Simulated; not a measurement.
# Cr2Mn2F10, r2SCAN: a self-consistent calculation at fixed positions

Program: an electronic-structure code (development build), plane waves with its own PAW datasets. The cell is strained, with displaced atoms. It was generated, and needn't be a real material.

## Input

Lengths are in Å, energies in eV and positions fractional. Keys for the starting density, mixing and convergence are left out.

```yaml
crystal:
  lattice:
    - [4.509004, 3.223471, 0.050165]
    - [4.400016, -3.070046, -0.025926]
    - [3.173706, -0.025636, -6.741552]
  atoms:
    - { symbol: Cr, position: [0.000713, 0.022685, 0.006938] }
    - { symbol: Cr, position: [0.022321, 0.977122, 0.484905] }
    - { symbol: Mn, position: [0.50094, 0.515622, 0.748009] }
    - { symbol: Mn, position: [0.51123, 0.506448, 0.250682] }
    - { symbol: F, position: [0.882237, 0.096328, 0.761285] }
    - { symbol: F, position: [0.104649, 0.892637, 0.223369] }
    - { symbol: F, position: [0.737815, 0.324732, 0.022027] }
    - { symbol: F, position: [0.679145, 0.270433, 0.466451] }
    - { symbol: F, position: [0.25468, 0.656964, 0.982322] }
    - { symbol: F, position: [0.337255, 0.736944, 0.523493] }
    - { symbol: F, position: [0.281918, 0.233444, 0.900135] }
    - { symbol: F, position: [0.790993, 0.712578, 0.623943] }
    - { symbol: F, position: [0.716187, 0.790206, 0.112666] }
    - { symbol: F, position: [0.1853, 0.301739, 0.402342] }
kpoints:
  mp_grid: { grid: [4, 4, 3], shift: [0.5, 0.0, 0.0] }
magnetization:
  spin_polarized: false
scf:
  occupations: { method: gaussian, width: 0.0227 }
  lower_state_search: "off"
hamiltonian:
  pseudopotentials: { kind: paw }
  xc: r2scan
basis:
  ecutwfc: 500
```

## Result

- Free energy: -22667.2251 eV per cell, -1619.0875 eV per atom (its zero depends on the PAW datasets)
- Energy extrapolated to zero smearing: -22667.2214 eV per cell
- Valence electrons: 128
- k-points at the start of the run: 24
- Spin: not polarised

Electrons near each atom are the smooth valence density's integral over a sphere (radii in Å: Cr 1.40, Mn 1.40, F 0.96). The spheres may overlap, only waves up to 11 Å⁻¹ are summed, and the values aren't ionic charges.

| Atom | Electrons |
|---|---|
| Cr 1 | 14.37 |
| Cr 2 | 13.59 |
| Mn 3 | 14.23 |
| Mn 4 | 14.17 |
| F 5 | 6.71 |
| F 6 | 6.81 |
| F 7 | 6.77 |
| F 8 | 6.73 |
| F 9 | 6.72 |
| F 10 | 6.77 |
| F 11 | 6.71 |
| F 12 | 6.71 |
| F 13 | 6.70 |
| F 14 | 6.68 |

Long-wave Fourier components of the smooth valence density, as its integral over the cell times exp(-iG·r), in electrons:

| h k l | d, Å | Re | Im |
|---|---|---|---|
| 0 0 1 | 6.749 | 1.80 | -1.76 |
| 1 0 0 | 5.062 | 2.39 | 0.34 |
| 0 1 0 | 4.863 | -1.13 | 1.69 |
| 1 0 1 | 4.636 | -2.31 | -0.93 |
| 0 1 1 | 4.586 | 4.00 | -4.56 |
| 1 1 1 | 4.373 | -0.76 | -1.19 |
| 1 1 0 | 4.033 | 54.2 | -2.57 |
| 1 0 -1 | 3.641 | 4.94 | 2.53 |
| 0 1 -1 | 3.515 | -2.08 | -1.41 |
| 1 1 2 | 3.390 | -1.10 | 0.88 |
| 0 0 2 | 3.374 | 13.0 | -0.40 |
| 0 1 2 | 3.216 | 48.5 | -5.26 |
| 1 0 2 | 3.195 | 45.2 | -4.34 |
| 1 -1 0 | 3.145 | 42.9 | 1.88 |

This state isn't known to be the ground state.
